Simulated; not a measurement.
# Au2ErSi2, r2SCAN: a self-consistent calculation at fixed positions

Program: an electronic-structure code (development build), plane waves with its own PAW datasets. The cell is strained, with displaced atoms. It was generated, and needn't be a real material.

## Input

Lengths are in Å, energies in eV and positions fractional. Keys for the starting density, mixing and convergence are left out.

```yaml
crystal:
  lattice:
    - [0.011141, 4.240435, 0.015606]
    - [4.159634, 0.011141, -0.01256]
    - [2.100437, 2.107089, -5.093884]
  atoms:
    - { symbol: Au, position: [0.744867, 0.277047, 0.480061], spin: 0.0 }
    - { symbol: Au, position: [0.265577, 0.746713, 0.512239], spin: 0.0 }
    - { symbol: Er, position: [0.972425, 0.985117, 0.024868], spin: 3.0 }
    - { symbol: Si, position: [0.376878, 0.36774, 0.22151], spin: 0.0 }
    - { symbol: Si, position: [0.626815, 0.61878, 0.793779], spin: 0.0 }
kpoints:
  mp_grid: { grid: [5, 5, 4], shift: [0.5, 0.5, 0.0] }
magnetization:
  spin_polarized: true
scf:
  occupations: { method: fermi_dirac, width: 0.1385 }
hamiltonian:
  pseudopotentials: { kind: paw }
  xc: r2scan
basis:
  ecutwfc: 500
```

## Result

- Free energy: -39707.4661 eV per cell, -7941.4932 eV per atom (its zero depends on the PAW datasets)
- Energy extrapolated to zero smearing: -39707.3828 eV per cell
- Valence electrons: 68
- k-points at the start of the run: 51
- Spin: collinear
- Total spin moment of the cell: about 2.8 μB

Electrons near each atom are the smooth valence density's integral over a sphere (radii in Å: Au 1.40, Er 1.40, Si 1.40). The spheres may overlap, only waves up to 11 Å⁻¹ are summed, and the values aren't ionic charges. The spin moments are the program's own, from other spheres that don't overlap.

| Atom | Electrons | Spin moment, μB |
|---|---|---|
| Au 1 | 18.11 | 0.00 |
| Au 2 | 18.10 | 0.00 |
| Er 3 | 19.82 | 2.78 |
| Si 4 | 3.80 | 0.00 |
| Si 5 | 3.66 | 0.00 |

Long-wave Fourier components of the smooth valence density, as its integral over the cell times exp(-iG·r), in electrons:

| h k l | d, Å | Re | Im |
|---|---|---|---|
| 0 0 1 | 5.095 | -12.2 | -3.71 |
| 1 0 0 | 3.925 | 11.9 | 3.00 |
| 1 0 1 | 3.905 | 18.1 | 0.45 |
| 0 1 1 | 3.859 | 13.2 | -1.02 |
| 0 1 0 | 3.843 | 11.2 | 1.64 |
| 1 1 1 | 2.977 | -6.94 | 3.50 |
| 1 -1 0 | 2.962 | -6.64 | 0.05 |
| 1 0 -1 | 2.661 | 12.4 | 4.37 |
| 1 0 2 | 2.642 | 7.88 | -1.96 |
| 0 1 2 | 2.639 | 15.4 | -2.94 |
| 0 1 -1 | 2.623 | 17.3 | 2.90 |
| 1 1 0 | 2.572 | 32.4 | 1.23 |
| 1 -1 -1 | 2.571 | 32.8 | 3.36 |
| 1 1 2 | 2.570 | 33.2 | -1.80 |

This state isn't known to be the ground state. An open f shell has many self-consistent states, and a run often ends in a higher one.
